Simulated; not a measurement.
# Cr2Pd6O8, PBE +U: a self-consistent calculation at fixed positions

Program: an electronic-structure code (development build), plane waves with its own PAW datasets. The cell is a known structure type with other elements put in, at an estimated volume. It was generated, and needn't be a real material.

## Input

Lengths are in Å, energies in eV and positions fractional. Keys for the starting density, mixing and convergence are left out.

```yaml
crystal:
  lattice:
    - [5.48199928, 0.0, 0.0]
    - [0.0, 5.48199928, 0.0]
    - [0.0, 0.0, 5.48199928]
  atoms:
    - { symbol: Cr, position: [0.0, 0.0, 0.0], spin: 3.0 }
    - { symbol: Cr, position: [0.5, 0.5, 0.5], spin: 3.0 }
    - { symbol: Pd, position: [0.25, 0.0, 0.5], spin: 1.0 }
    - { symbol: Pd, position: [0.5, 0.75, 0.0], spin: 1.0 }
    - { symbol: Pd, position: [0.75, 0.0, 0.5], spin: -1.0 }
    - { symbol: Pd, position: [0.5, 0.25, 0.0], spin: -1.0 }
    - { symbol: Pd, position: [0.0, 0.5, 0.75], spin: -1.0 }
    - { symbol: Pd, position: [0.0, 0.5, 0.25], spin: -1.0 }
    - { symbol: O, position: [0.25, 0.25, 0.25] }
    - { symbol: O, position: [0.25, 0.75, 0.75] }
    - { symbol: O, position: [0.75, 0.75, 0.25] }
    - { symbol: O, position: [0.75, 0.25, 0.75] }
    - { symbol: O, position: [0.75, 0.75, 0.75] }
    - { symbol: O, position: [0.75, 0.25, 0.25] }
    - { symbol: O, position: [0.25, 0.25, 0.75] }
    - { symbol: O, position: [0.25, 0.75, 0.25] }
kpoints:
  mp_grid: { grid: [4, 4, 4], shift: [0.5, 0.5, 0.5] }
magnetization:
  spin_polarized: true
scf:
  occupations: { method: fermi_dirac }
hamiltonian:
  pseudopotentials: { kind: paw }
  xc: pbe
  hubbard:
    projectors: all-electron-ortho-atomic
    sites:
      - { species: Cr, l: d, u_eff: 5.93 }
      - { species: O, l: p, u_eff: 2.99 }
basis:
  ecutwfc: 420
```

## Result

- Free energy: -53105.2587 eV per cell, -3319.0787 eV per atom (its zero depends on the PAW datasets)
- Energy extrapolated to zero smearing: -53105.2175 eV per cell
- Valence electrons: 184
- k-points at the start of the run: 32 (the crystal's symmetry wasn't imposed)
- Spin: collinear
- Total spin moment of the cell: about 8.0 μB

Electrons near each atom are the smooth valence density's integral over a sphere (radii in Å: Cr 1.40, Pd 1.40, O 0.95). The spheres may overlap, only waves up to 11 Å⁻¹ are summed, and the values aren't ionic charges. The spin moments are the program's own, from other spheres that don't overlap.

| Atom | Electrons | Spin moment, μB |
|---|---|---|
| Cr 1 | 12.82 | 3.48 |
| Cr 2 | 12.82 | 3.48 |
| Pd 3 | 18.14 | 0.01 |
| Pd 4 | 18.14 | 0.01 |
| Pd 5 | 18.14 | 0.01 |
| Pd 6 | 18.14 | 0.01 |
| Pd 7 | 18.14 | 0.01 |
| Pd 8 | 18.14 | 0.01 |
| O 9 | 5.86 | 0.01 |
| O 10 | 5.86 | -0.01 |
| O 11 | 5.86 | 0.01 |
| O 12 | 5.86 | -0.01 |
| O 13 | 5.86 | 0.01 |
| O 14 | 5.86 | -0.01 |
| O 15 | 5.86 | 0.01 |
| O 16 | 5.86 | -0.01 |

Long-wave Fourier components of the smooth valence density, as its integral over the cell times exp(-iG·r), in electrons:

| h k l | d, Å | Re | Im |
|---|---|---|---|
| 0 1 1 | 3.876 | -6.03 | 0.00 |
| 0 1 -1 | 3.876 | -6.03 | 0.00 |
| 1 0 1 | 3.876 | -6.03 | 0.00 |
| 1 0 -1 | 3.876 | -6.03 | 0.00 |
| 1 1 0 | 3.876 | -6.07 | 0.00 |
| 1 -1 0 | 3.876 | -5.95 | 0.00 |
| 1 -1 1 | 3.165 | 0.08 | 0.00 |
| 1 -1 -1 | 3.165 | -0.08 | 0.00 |
| 0 0 2 | 2.741 | 6.03 | 0.00 |
| 0 2 0 | 2.741 | 6.10 | 0.00 |
| 2 0 0 | 2.741 | 6.10 | 0.00 |
| 0 1 2 | 2.452 | 38.3 | 0.00 |
| 0 1 -2 | 2.452 | 38.5 | 0.00 |
| 0 2 1 | 2.452 | -38.5 | 0.00 |

This state isn't known to be the ground state.
